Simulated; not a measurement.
# Cl8B4O4, r2SCAN: a self-consistent calculation at fixed positions

Program: an electronic-structure code (development build), plane waves with its own PAW datasets. The cell is a known structure type with other elements put in, then strained and with its atoms displaced. It was generated, and needn't be a real material.

## Input

Lengths are in Å, energies in eV and positions fractional. Keys for the starting density, mixing and convergence are left out.

```yaml
crystal:
  lattice:
    - [5.652954, 0.015355, 0.016151]
    - [2.295233, 7.338811, 0.023099]
    - [1.206948, 1.415618, 7.568204]
  atoms:
    - { symbol: Cl, position: [0.390012, 0.73775, 0.104447] }
    - { symbol: Cl, position: [0.550308, 0.270695, 0.888917] }
    - { symbol: Cl, position: [0.889388, 0.877742, 0.210778] }
    - { symbol: Cl, position: [0.139143, 0.110272, 0.81065] }
    - { symbol: B, position: [0.15668, 0.688957, 0.123705] }
    - { symbol: B, position: [0.883117, 0.286882, 0.888507] }
    - { symbol: Cl, position: [0.253737, 0.111421, 0.333031] }
    - { symbol: Cl, position: [0.726189, 0.862621, 0.665467] }
    - { symbol: Cl, position: [0.743402, 0.348757, 0.396622] }
    - { symbol: Cl, position: [0.228536, 0.663922, 0.569921] }
    - { symbol: B, position: [0.002165, 0.333392, 0.259783] }
    - { symbol: B, position: [0.978344, 0.677596, 0.75286] }
    - { symbol: O, position: [0.06774, 0.512115, 0.206731] }
    - { symbol: O, position: [0.899218, 0.513808, 0.781634] }
    - { symbol: O, position: [0.068982, 0.708544, 0.907674] }
    - { symbol: O, position: [0.98475, 0.29591, 0.07433] }
kpoints:
  mp_grid: { grid: [4, 3, 3], shift: [0.0, 0.5, 0.0] }
magnetization:
  spin_polarized: false
scf:
  occupations: { method: fermi_dirac }
  lower_state_search: "off"
hamiltonian:
  pseudopotentials: { kind: paw }
  xc: r2scan
basis:
  ecutwfc: 500
```

## Result

- Free energy: -11569.4618 eV per cell, -723.0914 eV per atom (its zero depends on the PAW datasets)
- Energy extrapolated to zero smearing: -11569.2066 eV per cell
- Valence electrons: 92
- k-points at the start of the run: 19
- Spin: not polarised

Electrons near each atom are the smooth valence density's integral over a sphere (radii in Å: Cl 1.28, B 1.15, O 0.95). The spheres may overlap, only waves up to 11 Å⁻¹ are summed, and the values aren't ionic charges.

| Atom | Electrons |
|---|---|
| Cl 1 | 6.68 |
| Cl 2 | 6.19 |
| Cl 3 | 6.20 |
| Cl 4 | 6.29 |
| B 5 | 4.09 |
| B 6 | 3.02 |
| Cl 7 | 6.18 |
| Cl 8 | 6.28 |
| Cl 9 | 6.43 |
| Cl 10 | 6.22 |
| B 11 | 4.12 |
| B 12 | 4.44 |
| O 13 | 5.75 |
| O 14 | 5.69 |
| O 15 | 5.64 |
| O 16 | 5.63 |

Long-wave Fourier components of the smooth valence density, as its integral over the cell times exp(-iG·r), in electrons:

| h k l | d, Å | Re | Im |
|---|---|---|---|
| 0 0 1 | 7.561 | 12.8 | -0.68 |
| 0 1 0 | 7.205 | -8.39 | 2.29 |
| 0 1 1 | 5.780 | -7.06 | -1.15 |
| 1 0 0 | 5.365 | 24.7 | -3.39 |
| 1 1 0 | 5.018 | -2.13 | -0.03 |
| 0 1 -1 | 4.791 | 0.86 | -1.50 |
| 1 1 1 | 4.685 | -4.63 | -2.48 |
| 1 0 1 | 4.593 | 2.07 | -4.84 |
| 1 0 -1 | 4.186 | 13.0 | -1.37 |
| 1 -1 0 | 3.826 | -13.9 | -3.43 |
| 1 1 -1 | 3.811 | 5.22 | 1.75 |
| 0 0 2 | 3.781 | -12.5 | 1.95 |
| 0 1 2 | 3.637 | 16.4 | 0.06 |
| 0 2 0 | 3.603 | -13.6 | -0.92 |

This state isn't known to be the ground state.
